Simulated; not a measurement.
# Yb2Zn2In2, r2SCAN: a self-consistent calculation at fixed positions

Program: an electronic-structure code (development build), plane waves with its own PAW datasets. The cell is a known structure type with other elements put in, at an estimated volume. It was generated, and needn't be a real material.

## Input

Lengths are in Å, energies in eV and positions fractional. Keys for the starting density, mixing and convergence are left out.

```yaml
crystal:
  lattice:
    - [2.345274, 4.062132, 0.0]
    - [-2.345274, 4.062132, 0.0]
    - [0.0, 0.0, 7.542813]
  atoms:
    - { symbol: Yb, position: [0.0, 0.0, 0.25] }
    - { symbol: Yb, position: [0.0, 0.0, 0.75] }
    - { symbol: Zn, position: [0.3333, 0.3334, 0.0619] }
    - { symbol: Zn, position: [0.6666, 0.6667, 0.5619] }
    - { symbol: In, position: [0.3333, 0.3334, 0.4778] }
    - { symbol: In, position: [0.6666, 0.6667, 0.9778] }
kpoints:
  mp_grid: { grid: [5, 5, 3], shift: [0.0, 0.0, 0.5] }
magnetization:
  spin_polarized: false
scf:
  occupations: { method: fermi_dirac }
  lower_state_search: standard
hamiltonian:
  pseudopotentials: { kind: paw }
  xc: r2scan
basis:
  ecutwfc: 500
```

## Result

- Free energy: -45489.5567 eV per cell, -7581.5928 eV per atom (its zero depends on the PAW datasets)
- Energy extrapolated to zero smearing: -45489.4204 eV per cell
- Valence electrons: 98
- k-points at the start of the run: 24
- Spin: not polarised

Electrons near each atom are the smooth valence density's integral over a sphere (radii in Å: Yb 1.40, Zn 1.40, In 1.40). The spheres may overlap, only waves up to 11 Å⁻¹ are summed, and the values aren't ionic charges.

| Atom | Electrons |
|---|---|
| Yb 1 | 22.00 |
| Yb 2 | 22.00 |
| Zn 3 | 11.26 |
| Zn 4 | 11.26 |
| In 5 | 11.56 |
| In 6 | 11.56 |

Long-wave Fourier components of the smooth valence density, as its integral over the cell times exp(-iG·r), in electrons:

| h k l | d, Å | Re | Im |
|---|---|---|---|
| 0 1 0 | 4.062 | 18.8 | 0.01 |
| 1 0 0 | 4.062 | 18.8 | -0.01 |
| 1 1 0 | 4.062 | 18.8 | 0.00 |
| 0 0 2 | 3.771 | -6.00 | -8.35 |
| 0 1 1 | 3.576 | -8.22 | 0.14 |
| 0 1 -1 | 3.576 | 8.22 | 0.14 |
| 1 0 1 | 3.576 | -8.22 | 0.14 |
| 1 0 -1 | 3.576 | 8.22 | 0.14 |
| 1 1 1 | 3.576 | 8.22 | -0.14 |
| 1 1 -1 | 3.576 | -8.22 | -0.14 |
| 0 1 2 | 2.764 | -43.7 | 3.71 |
| 0 1 -2 | 2.764 | -43.7 | -3.70 |
| 1 0 2 | 2.764 | -43.7 | 3.70 |
| 1 0 -2 | 2.764 | -43.7 | -3.71 |

This state isn't known to be the ground state.
